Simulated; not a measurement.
# Ni2Ga4Nd2, LDA: a self-consistent calculation at fixed positions

Program: an electronic-structure code (development build), plane waves with its own PAW datasets. The cell is strained, with displaced atoms. It was generated, and needn't be a real material.

## Input

Lengths are in Å, energies in eV and positions fractional. Keys for the starting density, mixing and convergence are left out.

```yaml
crystal:
  lattice:
    - [3.961406, -0.159376, -0.051931]
    - [2.314587, -8.914962, -0.128137]
    - [0.0512, -0.048084, -3.98873]
  atoms:
    - { symbol: Ni, position: [0.377678, 0.158982, 0.499053] }
    - { symbol: Ni, position: [0.584599, 0.842014, 0.483328] }
    - { symbol: Ga, position: [0.016554, 0.003087, 0.474687] }
    - { symbol: Nd, position: [0.148682, 0.726014, 0.008748] }
    - { symbol: Nd, position: [0.855935, 0.265574, 0.003514] }
    - { symbol: Ga, position: [0.296485, 0.421912, 0.490206] }
    - { symbol: Ga, position: [0.72695, 0.577817, 0.522292] }
    - { symbol: Ga, position: [0.493128, 0.993847, 0.997146] }
kpoints:
  mp_grid: { grid: [5, 2, 5], shift: [0.0, 0.0, 0.5] }
magnetization:
  spin_polarized: false
scf:
  occupations: { method: fermi_dirac }
  lower_state_search: "off"
hamiltonian:
  pseudopotentials: { kind: paw }
  xc: lda
basis:
  ecutwfc: 420
```

## Result

- Free energy: -40664.4820 eV per cell, -5083.0602 eV per atom (its zero depends on the PAW datasets)
- Energy extrapolated to zero smearing: -40663.8861 eV per cell
- Valence electrons: 116
- k-points at the start of the run: 26
- Spin: not polarised

Electrons near each atom are the smooth valence density's integral over a sphere (radii in Å: Ni 1.38, Ga 1.40, Nd 1.40). The spheres may overlap, only waves up to 11 Å⁻¹ are summed, and the values aren't ionic charges.

| Atom | Electrons |
|---|---|
| Ni 1 | 17.97 |
| Ni 2 | 17.97 |
| Ga 3 | 12.42 |
| Nd 4 | 11.62 |
| Nd 5 | 11.62 |
| Ga 6 | 12.32 |
| Ga 7 | 12.33 |
| Ga 8 | 12.41 |

Long-wave Fourier components of the smooth valence density, as its integral over the cell times exp(-iG·r), in electrons:

| h k l | d, Å | Re | Im |
|---|---|---|---|
| 0 1 0 | 8.813 | 18.6 | 0.08 |
| 0 2 0 | 4.407 | 2.25 | -0.46 |
| 0 0 1 | 3.987 | -33.4 | -3.03 |
| 1 1 0 | 3.921 | -21.6 | -4.88 |
| 1 0 0 | 3.794 | -18.0 | -4.16 |
| 0 1 1 | 3.663 | 0.18 | -2.23 |
| 0 1 -1 | 3.603 | -0.82 | 3.59 |
| 1 2 0 | 3.403 | -4.95 | -4.73 |
| 1 -1 0 | 3.167 | 2.24 | -0.98 |
| 0 2 1 | 2.990 | -8.76 | 0.53 |
| 0 3 0 | 2.938 | -6.17 | 1.13 |
| 0 2 -1 | 2.925 | -13.6 | 0.10 |
| 1 1 1 | 2.838 | 21.6 | 2.02 |
| 1 0 1 | 2.775 | 12.8 | 2.14 |

This state isn't known to be the ground state.
